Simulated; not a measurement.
# DyC2H3O, PBE: a self-consistent calculation at fixed positions

Program: an electronic-structure code (development build), plane waves with its own PAW datasets. The system is an isolated atom, molecule or cluster in a periodic box.

## Input

Lengths are in Å, energies in eV and positions fractional. Keys for the starting density, mixing and convergence are left out.

```yaml
crystal:
  lattice:
    - [16.86659, 0.0, 0.0]
    - [0.0, 12.523541, 0.0]
    - [0.0, 0.0, 13.530998]
  atoms:
    - { symbol: Dy, position: [0.480909044, 0.532331807, 0.400048994], spin: 5 }
    - { symbol: C, position: [0.365360229, 0.49533144, 0.535766967] }
    - { symbol: H, position: [0.387648633, 0.454882479, 0.599951006] }
    - { symbol: H, position: [0.338813138, 0.567769037, 0.558557176] }
    - { symbol: H, position: [0.320933995, 0.440632213, 0.504431122] }
    - { symbol: C, position: [0.618389879, 0.464636816, 0.465450896] }
    - { symbol: O, position: [0.679066005, 0.432230963, 0.491583206] }
kpoints:
  mp_grid: { grid: [1, 1, 1], shift: [0.0, 0.0, 0.0] }
magnetization:
  spin_polarized: true
scf:
  occupations: { method: gaussian, width: 0.0172 }
hamiltonian:
  pseudopotentials: { kind: paw }
  xc: pbe
total_charge: -1
basis:
  ecutwfc: 420
```

## Result

- Free energy: -11720.7758 eV per cell, -1674.3965 eV per atom (its zero depends on the PAW datasets)
- Energy extrapolated to zero smearing: -11720.7758 eV per cell
- Valence electrons: 38
- k-points at the start of the run: 1
- Spin: collinear
- Total spin moment of the cell: about 6.0 μB

Electrons near each atom are the smooth valence density's integral over a sphere (radii in Å: Dy 1.40, C 1.06, H 0.66, O 0.95). The spheres may overlap, only waves up to 11 Å⁻¹ are summed, and the values aren't ionic charges. The spin moments are the program's own, from other spheres that don't overlap.

| Atom | Electrons | Spin moment, μB |
|---|---|---|
| Dy 1 | 17.74 | 4.41 |
| C 2 | 4.37 | 0.01 |
| H 3 | 0.89 | 0.00 |
| H 4 | 0.91 | 0.00 |
| H 5 | 0.86 | 0.00 |
| C 6 | 4.72 | 0.06 |
| O 7 | 5.99 | 0.08 |

Long-wave Fourier components of the smooth valence density, as its integral over the cell times exp(-iG·r), in electrons:

| h k l | d, Å | Re | Im |
|---|---|---|---|
| 1 0 0 | 16.867 | -29.8 | 0.30 |
| 0 0 1 | 13.531 | -32.4 | -10.9 |
| 0 1 0 | 12.524 | -35.2 | 0.28 |
| 1 0 1 | 10.554 | 25.6 | 9.76 |
| 1 0 -1 | 10.554 | 23.9 | -11.8 |
| 1 1 0 | 10.055 | 30.8 | -1.94 |
| 1 -1 0 | 10.055 | 24.8 | 1.97 |
| 0 1 1 | 9.191 | 32.2 | 10.6 |
| 0 1 -1 | 9.191 | 28.2 | -9.61 |
| 2 0 0 | 8.433 | 13.3 | 2.54 |
| 1 1 1 | 8.071 | -28.9 | -8.77 |
| 1 1 -1 | 8.071 | -23.2 | 12.4 |
| 1 -1 1 | 8.071 | -19.1 | -10.1 |
| 1 -1 -1 | 8.071 | -21.6 | 9.01 |

This state isn't known to be the ground state.
